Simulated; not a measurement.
# V2Cl10, r2SCAN: a self-consistent calculation at fixed positions

Program: an electronic-structure code (development build), plane waves with its own PAW datasets. The cell is disordered. It was generated, and needn't be a real material.

## Input

Lengths are in Å, energies in eV and positions fractional. Keys for the starting density, mixing and convergence are left out.

```yaml
crystal:
  lattice:
    - [5.721696, -1.122625, 0.520401]
    - [0.990713, 8.383294, -0.195767]
    - [0.196406, -0.930708, 7.00592]
  atoms:
    - { symbol: V, position: [0.318994, 0.174413, 0.587665] }
    - { symbol: V, position: [0.861855, 0.370696, 0.366932] }
    - { symbol: Cl, position: [0.395909, 0.151149, 0.111695] }
    - { symbol: Cl, position: [0.66118, 0.474313, 0.986755] }
    - { symbol: Cl, position: [0.377515, 0.567769, 0.358436] }
    - { symbol: Cl, position: [0.210408, 0.819087, 0.122894] }
    - { symbol: Cl, position: [0.78166, 0.150117, 0.802461] }
    - { symbol: Cl, position: [0.97181, 0.727046, 0.622914] }
    - { symbol: Cl, position: [0.856596, 0.981566, 0.405304] }
    - { symbol: Cl, position: [0.496052, 0.827007, 0.660945] }
    - { symbol: Cl, position: [0.257759, 0.545578, 0.814387] }
    - { symbol: Cl, position: [0.714622, 0.83635, 0.012263] }
kpoints:
  mp_grid: { grid: [3, 2, 3], shift: [0.5, 0.0, 0.0] }
magnetization:
  spin_polarized: false
scf:
  occupations: { method: methfessel_paxton, width: 0.0163 }
  lower_state_search: "off"
hamiltonian:
  pseudopotentials: { kind: paw }
  xc: r2scan
basis:
  ecutwfc: 500
```

## Result

- Free energy: -16658.2503 eV per cell, -1388.1875 eV per atom (its zero depends on the PAW datasets)
- Energy extrapolated to zero smearing: -16658.2502 eV per cell
- Valence electrons: 96
- k-points at the start of the run: 10
- Spin: not polarised

Electrons near each atom are the smooth valence density's integral over a sphere (radii in Å: V 1.40, Cl 1.28). The spheres may overlap, only waves up to 11 Å⁻¹ are summed, and the values aren't ionic charges.

| Atom | Electrons |
|---|---|
| V 1 | 11.16 |
| V 2 | 11.16 |
| Cl 3 | 6.01 |
| Cl 4 | 5.94 |
| Cl 5 | 5.98 |
| Cl 6 | 5.90 |
| Cl 7 | 6.00 |
| Cl 8 | 5.94 |
| Cl 9 | 5.97 |
| Cl 10 | 5.95 |
| Cl 11 | 5.96 |
| Cl 12 | 5.88 |

Long-wave Fourier components of the smooth valence density, as the integral over the cell of the density times exp(-iG·r), in electrons:

| h k l | d, Å | Re | Im |
|---|---|---|---|
| 0 1 0 | 8.334 | 0.88 | -1.97 |
| 0 0 1 | 6.930 | -8.14 | 2.01 |
| 1 0 0 | 5.786 | -4.90 | 1.09 |
| 0 1 -1 | 5.742 | 1.91 | 3.71 |
| 0 1 1 | 4.993 | -3.66 | 11.7 |
| 1 -1 0 | 4.887 | -3.53 | -1.38 |
| 1 0 1 | 4.758 | -4.22 | -0.28 |
| 1 1 0 | 4.629 | -0.18 | 1.48 |
| 1 -1 1 | 4.416 | -4.00 | 1.33 |
| 1 0 -1 | 4.181 | -11.1 | 7.98 |
| 0 2 0 | 4.167 | -5.37 | -0.54 |
| 1 1 1 | 3.896 | -2.83 | -5.31 |
| 0 2 -1 | 3.817 | -8.58 | 9.44 |
| 1 1 -1 | 3.804 | 12.9 | 9.60 |

This state isn't known to be the ground state.
